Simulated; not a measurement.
# Zn12S11, r2SCAN: a self-consistent calculation at fixed positions

Program: an electronic-structure code (development build), plane waves with its own PAW datasets. The cell is a crystal's, with a point defect. It was generated, and needn't be a real material.

## Input

Lengths are in Å, energies in eV and positions fractional. Keys for the starting density, mixing and convergence are left out.

```yaml
crystal:
  lattice:
    - [0.0, 5.47887583, 5.47887583]
    - [5.47887583, 0.0, 5.47887583]
    - [8.21831374, 8.21831374, 0.0]
  atoms:
    - { symbol: Zn, position: [0.0, 0.0, 0.0] }
    - { symbol: Zn, position: [0.0, 0.0, 0.333333333] }
    - { symbol: Zn, position: [0.0, 0.0, 0.666666667] }
    - { symbol: Zn, position: [0.0, 0.5, 0.0] }
    - { symbol: Zn, position: [0.0, 0.5, 0.333333333] }
    - { symbol: Zn, position: [0.006381194, 0.497872935, 0.665248624], spin: 0.25 }
    - { symbol: Zn, position: [0.5, 0.0, 0.0] }
    - { symbol: Zn, position: [0.5, 0.0, 0.333333333] }
    - { symbol: Zn, position: [0.497872935, 0.006381194, 0.665248624], spin: 0.25 }
    - { symbol: Zn, position: [0.497872935, 0.497872935, 0.004254129], spin: 0.25 }
    - { symbol: Zn, position: [0.5, 0.5, 0.333333333] }
    - { symbol: Zn, position: [0.497872935, 0.497872935, 0.665248624], spin: 0.25 }
    - { symbol: S, position: [0.125, 0.125, 0.083333333] }
    - { symbol: S, position: [0.125, 0.125, 0.416666667] }
    - { symbol: S, position: [0.125, 0.125, 0.75] }
    - { symbol: S, position: [0.125, 0.625, 0.083333333] }
    - { symbol: S, position: [0.125, 0.625, 0.416666667] }
    - { symbol: S, position: [0.125, 0.625, 0.75] }
    - { symbol: S, position: [0.625, 0.125, 0.083333333] }
    - { symbol: S, position: [0.625, 0.125, 0.416666667] }
    - { symbol: S, position: [0.625, 0.125, 0.75] }
    - { symbol: S, position: [0.625, 0.625, 0.083333333] }
    - { symbol: S, position: [0.625, 0.625, 0.416666667] }
kpoints:
  mp_grid: { grid: [3, 3, 2], shift: [0.5, 0.5, 0.5] }
magnetization:
  spin_polarized: true
scf:
  occupations: { method: fermi_dirac, width: 0.0447 }
hamiltonian:
  pseudopotentials: { kind: paw }
  xc: r2scan
basis:
  ecutwfc: 500
total_charge: 1
```

## Result

- Free energy: -49896.6879 eV per cell, -2169.4212 eV per atom (its zero depends on the PAW datasets)
- Energy extrapolated to zero smearing: -49896.6815 eV per cell
- Valence electrons: 209
- k-points at the start of the run: 6
- Spin: collinear, with every site's spin moment under 0.01 μB

Electrons near each atom are the smooth valence density's integral over a sphere (radii in Å: Zn 1.40, S 1.32). The spheres may overlap, only waves up to 11 Å⁻¹ are summed, and the values aren't ionic charges.

| Atom | Electrons |
|---|---|
| Zn 1 | 11.34 |
| Zn 2 | 11.34 |
| Zn 3 | 11.34 |
| Zn 4 | 11.34 |
| Zn 5 | 11.34 |
| Zn 6 | 11.18 |
| Zn 7 | 11.34 |
| Zn 8 | 11.34 |
| Zn 9 | 11.18 |
| Zn 10 | 11.18 |
| Zn 11 | 11.34 |
| Zn 12 | 11.18 |
| S 13 | 5.41 |
| S 14 | 5.41 |
| S 15 | 5.40 |
| S 16 | 5.41 |
| S 17 | 5.41 |
| S 18 | 5.40 |
| S 19 | 5.41 |
| S 20 | 5.41 |
| S 21 | 5.40 |
| S 22 | 5.40 |
| S 23 | 5.40 |

Long-wave Fourier components of the smooth valence density, as its integral over the cell times exp(-iG·r), in electrons:

| h k l | d, Å | Re | Im |
|---|---|---|---|
| 0 0 1 | 9.490 | -0.27 | -6.13 |
| 1 1 1 | 6.710 | -5.89 | -0.38 |
| 1 0 0 | 6.327 | 3.67 | -4.51 |
| 0 1 0 | 6.327 | 3.67 | -4.51 |
| 0 1 1 | 6.327 | 4.30 | 4.14 |
| 1 0 1 | 6.327 | 4.30 | 4.14 |
| 1 1 0 | 5.479 | 0.00 | 5.88 |
| 1 1 2 | 5.479 | 0.53 | -5.44 |
| 0 0 2 | 4.745 | 5.04 | -0.75 |
| 1 0 -1 | 4.603 | -3.53 | -3.18 |
| 0 1 -1 | 4.603 | -3.53 | -3.18 |
| 0 1 2 | 4.603 | -3.77 | 3.87 |
| 1 0 2 | 4.603 | -3.77 | 3.87 |
| 1 -1 0 | 3.874 | -3.72 | 0.00 |

This state isn't known to be the ground state.
